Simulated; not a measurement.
# Pt4As8, PBE with spin-orbit coupling: a self-consistent calculation at fixed positions

Program: an electronic-structure code (development build), plane waves with its own PAW datasets. The cell is strained, with displaced atoms. It was generated, and needn't be a real material.

## Input

Lengths are in Å, energies in eV and positions fractional. Keys for the starting density, mixing and convergence are left out.

```yaml
crystal:
  lattice:
    - [6.028495, -0.001539, -0.001859]
    - [-0.001539, 6.028527, 0.003496]
    - [-0.001859, 0.003496, 6.030772]
  atoms:
    - { symbol: Pt, position: [0.986592, 0.002279, 0.999332] }
    - { symbol: Pt, position: [0.486489, 0.984683, 0.506916] }
    - { symbol: Pt, position: [0.512034, 0.498519, 0.989614] }
    - { symbol: Pt, position: [0.989066, 0.487502, 0.486224] }
    - { symbol: As, position: [0.374869, 0.398298, 0.399572] }
    - { symbol: As, position: [0.115802, 0.60143, 0.888458] }
    - { symbol: As, position: [0.875723, 0.109468, 0.601442] }
    - { symbol: As, position: [0.627893, 0.885441, 0.115287] }
    - { symbol: As, position: [0.594447, 0.610516, 0.612533] }
    - { symbol: As, position: [0.896262, 0.383246, 0.126352] }
    - { symbol: As, position: [0.110345, 0.901223, 0.379018] }
    - { symbol: As, position: [0.371298, 0.1126, 0.875059] }
kpoints:
  mp_grid: { grid: [3, 3, 3], shift: [0.5, 0.5, 0.5] }
magnetization:
  noncollinear: true
  spin_orbit: true
scf:
  occupations: { method: fermi_dirac }
hamiltonian:
  pseudopotentials: { kind: paw_fr }
  xc: pbe
basis:
  ecutwfc: 420
```

## Result

- Free energy: -89085.6329 eV per cell, -7423.8027 eV per atom (its zero depends on the PAW datasets)
- Energy extrapolated to zero smearing: -89085.6189 eV per cell
- Valence electrons: 192
- k-points at the start of the run: 14
- Spin: spinor wavefunctions, with every site's spin moment under 0.01 μB

Electrons near each atom are the smooth valence density's integral over a sphere (radii in Å: Pt 1.40, As 1.40). The spheres may overlap, only waves up to 11 Å⁻¹ are summed, and the values aren't ionic charges.

| Atom | Electrons |
|---|---|
| Pt 1 | 17.24 |
| Pt 2 | 17.23 |
| Pt 3 | 17.14 |
| Pt 4 | 17.24 |
| As 5 | 14.29 |
| As 6 | 14.17 |
| As 7 | 14.30 |
| As 8 | 14.24 |
| As 9 | 14.44 |
| As 10 | 14.43 |
| As 11 | 14.30 |
| As 12 | 14.21 |

Long-wave Fourier components of the smooth valence density, as its integral over the cell times exp(-iG·r), in electrons:

| h k l | d, Å | Re | Im |
|---|---|---|---|
| 0 0 1 | 6.031 | -2.25 | -0.35 |
| 0 1 0 | 6.029 | -0.29 | -1.08 |
| 1 0 0 | 6.029 | 1.33 | 0.33 |
| 0 1 1 | 4.266 | 0.26 | 0.70 |
| 1 0 -1 | 4.265 | -0.23 | 9.02 |
| 1 -1 0 | 4.264 | 2.81 | 5.82 |
| 1 0 1 | 4.262 | 4.88 | -4.43 |
| 1 1 0 | 4.262 | 0.76 | -4.12 |
| 0 1 -1 | 4.261 | -0.54 | 0.61 |
| 1 -1 -1 | 3.484 | 10.5 | -2.93 |
| 1 1 1 | 3.481 | 8.04 | 4.50 |
| 1 1 -1 | 3.480 | 10.3 | 2.66 |
| 1 -1 1 | 3.479 | 13.4 | 0.01 |
| 0 0 2 | 3.015 | 54.1 | 2.46 |

This state isn't known to be the ground state.
